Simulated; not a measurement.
# S4Al2Cd, r2SCAN: a self-consistent calculation at fixed positions

Program: an electronic-structure code (development build), plane waves with its own PAW datasets. The cell is a known structure type with other elements put in, at an estimated volume. It was generated, and needn't be a real material.

## Input

Lengths are in Å, energies in eV and positions fractional. Keys for the starting density, mixing and convergence are left out.

```yaml
crystal:
  lattice:
    - [0.0, 5.492001, 0.0]
    - [5.492001, 0.0, 0.0]
    - [2.746, 2.746, -5.10306]
  atoms:
    - { symbol: S, position: [0.405, 0.405, 0.73] }
    - { symbol: S, position: [0.595, 0.135, 0.27] }
    - { symbol: S, position: [0.865, 0.865, 0.73] }
    - { symbol: S, position: [0.135, 0.595, 0.27] }
    - { symbol: Al, position: [0.75, 0.25, 0.5] }
    - { symbol: Al, position: [0.5, 0.5, 0.0] }
    - { symbol: Cd, position: [0.0, 0.0, 0.0] }
kpoints:
  mp_grid: { grid: [4, 4, 4], shift: [0.0, 0.0, 0.5] }
magnetization:
  spin_polarized: false
scf:
  occupations: { method: fermi_dirac, width: 0.0672 }
  lower_state_search: "off"
hamiltonian:
  pseudopotentials: { kind: paw }
  xc: r2scan
basis:
  ecutwfc: 500
```

## Result

- Free energy: -12980.3494 eV per cell, -1854.3356 eV per atom (its zero depends on the PAW datasets)
- Energy extrapolated to zero smearing: -12980.3494 eV per cell
- Valence electrons: 50
- k-points at the start of the run: 12
- Spin: not polarised

Electrons near each atom are the smooth valence density's integral over a sphere (radii in Å: S 1.32, Al 1.40, Cd 1.40). The spheres may overlap, only waves up to 11 Å⁻¹ are summed, and the values aren't ionic charges.

| Atom | Electrons |
|---|---|
| S 1 | 5.49 |
| S 2 | 5.49 |
| S 3 | 5.49 |
| S 4 | 5.49 |
| Al 5 | 2.42 |
| Al 6 | 2.49 |
| Cd 7 | 18.79 |

Long-wave Fourier components of the smooth valence density, as its integral over the cell times exp(-iG·r), in electrons:

| h k l | d, Å | Re | Im |
|---|---|---|---|
| 0 0 1 | 5.103 | 14.7 | 0.00 |
| 0 1 0 | 4.836 | 13.8 | -1.41 |
| 0 1 1 | 4.836 | 13.8 | 1.41 |
| 1 0 0 | 4.836 | 13.8 | 1.41 |
| 1 0 1 | 4.836 | 13.8 | -1.41 |
| 1 1 1 | 3.883 | 15.6 | 0.00 |
| 1 -1 0 | 3.883 | 15.6 | 0.00 |
| 1 1 0 | 3.090 | 14.7 | 11.0 |
| 1 1 2 | 3.090 | 14.7 | -11.0 |
| 1 -1 1 | 3.090 | 14.7 | 11.0 |
| 1 -1 -1 | 3.090 | 14.7 | -11.0 |
| 0 1 2 | 2.892 | 13.8 | -0.22 |
| 0 1 -1 | 2.892 | 13.8 | 0.22 |
| 1 0 2 | 2.892 | 13.8 | 0.22 |

This state isn't known to be the ground state.
